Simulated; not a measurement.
# B6Ca2Au2, r2SCAN: a self-consistent calculation at fixed positions

Program: an electronic-structure code (development build), plane waves with its own PAW datasets. The cell is a known structure type with other elements put in, at an estimated volume. It was generated, and needn't be a real material.

## Input

Lengths are in Å, energies in eV and positions fractional. Keys for the starting density, mixing and convergence are left out.

```yaml
crystal:
  lattice:
    - [3.168928, 0.0, 0.0]
    - [1.584464, -5.028563, 0.0]
    - [0.0, 0.0, -7.453455]
  atoms:
    - { symbol: B, position: [0.916, 0.168, 0.75] }
    - { symbol: B, position: [0.084, 0.832, 0.25] }
    - { symbol: Ca, position: [0.2508, 0.4984, 0.75] }
    - { symbol: Ca, position: [0.7492, 0.5016, 0.25] }
    - { symbol: B, position: [0.6245, 0.751, 0.9553] }
    - { symbol: B, position: [0.3755, 0.249, 0.4553] }
    - { symbol: B, position: [0.3755, 0.249, 0.0447] }
    - { symbol: B, position: [0.6245, 0.751, 0.5447] }
    - { symbol: Au, position: [0.0, 0.0, 0.0] }
    - { symbol: Au, position: [0.0, 0.0, 0.5] }
kpoints:
  mp_grid: { grid: [6, 4, 3], shift: [0.0, 0.0, 0.0] }
magnetization:
  spin_polarized: false
scf:
  occupations: { method: fermi_dirac }
  lower_state_search: "off"
hamiltonian:
  pseudopotentials: { kind: paw }
  xc: r2scan
basis:
  ecutwfc: 500
```

## Result

- Free energy: -30892.8462 eV per cell, -3089.2846 eV per atom (its zero depends on the PAW datasets)
- Energy extrapolated to zero smearing: -30892.7526 eV per cell
- Valence electrons: 76
- k-points at the start of the run: 28
- Spin: not polarised

Electrons near each atom are the smooth valence density's integral over a sphere (radii in Å: B 1.15, Ca 1.40, Au 1.40). The spheres may overlap, only waves up to 11 Å⁻¹ are summed, and the values aren't ionic charges.

| Atom | Electrons |
|---|---|
| B 1 | 2.95 |
| B 2 | 2.95 |
| Ca 3 | 9.04 |
| Ca 4 | 9.04 |
| B 5 | 2.88 |
| B 6 | 2.88 |
| B 7 | 2.88 |
| B 8 | 2.88 |
| Au 9 | 18.93 |
| Au 10 | 18.93 |

Long-wave Fourier components of the smooth valence density, as its integral over the cell times exp(-iG·r), in electrons:

| h k l | d, Å | Re | Im |
|---|---|---|---|
| 0 1 0 | 5.029 | 17.7 | 0.00 |
| 0 1 1 | 4.169 | 1.34 | 0.00 |
| 0 1 -1 | 4.169 | -1.34 | 0.00 |
| 0 0 2 | 3.727 | 16.3 | 0.00 |
| 1 0 0 | 3.022 | 22.0 | 0.00 |
| 1 1 0 | 3.022 | 22.0 | 0.00 |
| 0 1 2 | 2.994 | 33.2 | 0.00 |
| 0 1 -2 | 2.994 | 33.2 | 0.00 |
| 1 0 1 | 2.801 | 8.34 | 0.00 |
| 1 0 -1 | 2.801 | -8.34 | 0.00 |
| 1 1 1 | 2.801 | -8.34 | 0.00 |
| 1 1 -1 | 2.801 | 8.34 | 0.00 |
| 0 2 0 | 2.514 | 24.3 | 0.00 |
| 0 2 1 | 2.382 | 1.19 | 0.00 |

This state isn't known to be the ground state.
